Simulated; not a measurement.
# Sb2Cs4Se4, a composed functional: a self-consistent calculation at fixed positions

Program: an electronic-structure code (development build), plane waves with its own PAW datasets. The cell is a known structure type with other elements put in, at an estimated volume. It was generated, and needn't be a real material.

## Input

Lengths are in Å, energies in eV and positions fractional. Keys for the starting density, mixing and convergence are left out.

```yaml
crystal:
  lattice:
    - [8.25575, 0.0, 0.0]
    - [0.0, 10.41962, 0.0]
    - [0.0, 0.0, 4.751981]
  atoms:
    - { symbol: Sb, position: [0.5, 0.5, 0.0] }
    - { symbol: Sb, position: [0.0, 0.0, 0.0] }
    - { symbol: Cs, position: [0.39222, 0.83311, 0.5] }
    - { symbol: Cs, position: [0.60778, 0.16689, 0.5] }
    - { symbol: Cs, position: [0.89222, 0.66689, 0.5] }
    - { symbol: Cs, position: [0.10778, 0.33311, 0.5] }
    - { symbol: Se, position: [0.23025, 0.59445, 0.0] }
    - { symbol: Se, position: [0.76975, 0.40555, 0.0] }
    - { symbol: Se, position: [0.73025, 0.90555, 0.0] }
    - { symbol: Se, position: [0.26975, 0.09445, 0.0] }
kpoints:
  mp_grid: { grid: [2, 2, 4], shift: [0.5, 0.0, 0.5] }
magnetization:
  spin_polarized: false
scf:
  occupations: { method: methfessel_paxton, width: 0.0117 }
  lower_state_search: "off"
hamiltonian:
  pseudopotentials: { kind: paw }
  xc: { exchange: r2scan, correlation: pbe }
basis:
  ecutwfc: 500
```

## Result

- Free energy: -57655.4984 eV per cell, -5765.5498 eV per atom (its zero depends on the PAW datasets)
- Energy extrapolated to zero smearing: -57655.4984 eV per cell
- Valence electrons: 130
- k-points at the start of the run: 4
- Spin: not polarised

Electrons near each atom are the smooth valence density's integral over a sphere (radii in Å: Sb 1.40, Cs 1.40, Se 1.40). The spheres may overlap, only waves up to 11 Å⁻¹ are summed, and the values aren't ionic charges.

| Atom | Electrons |
|---|---|
| Sb 1 | 13.07 |
| Sb 2 | 13.07 |
| Cs 3 | 6.72 |
| Cs 4 | 6.72 |
| Cs 5 | 6.72 |
| Cs 6 | 6.72 |
| Se 7 | 15.08 |
| Se 8 | 15.08 |
| Se 9 | 15.08 |
| Se 10 | 15.08 |

Long-wave Fourier components of the smooth valence density, as its integral over the cell times exp(-iG·r), in electrons:

| h k l | d, Å | Re | Im |
|---|---|---|---|
| 1 1 0 | 6.471 | 9.48 | 0.00 |
| 1 -1 0 | 6.471 | 9.48 | 0.00 |
| 0 2 0 | 5.210 | 33.5 | 0.00 |
| 0 0 1 | 4.752 | 55.7 | 0.00 |
| 1 2 0 | 4.406 | -37.9 | 0.00 |
| 1 -2 0 | 4.406 | 37.9 | 0.00 |
| 2 0 0 | 4.128 | -24.2 | 0.00 |
| 2 1 0 | 3.838 | -8.14 | 0.00 |
| 2 -1 0 | 3.838 | 8.14 | 0.00 |
| 1 1 1 | 3.830 | 22.5 | 0.00 |
| 1 1 -1 | 3.830 | 22.5 | 0.00 |
| 1 -1 1 | 3.830 | 22.5 | 0.00 |
| 1 -1 -1 | 3.830 | 22.5 | 0.00 |
| 0 2 1 | 3.511 | 45.4 | 0.00 |

This state isn't known to be the ground state.
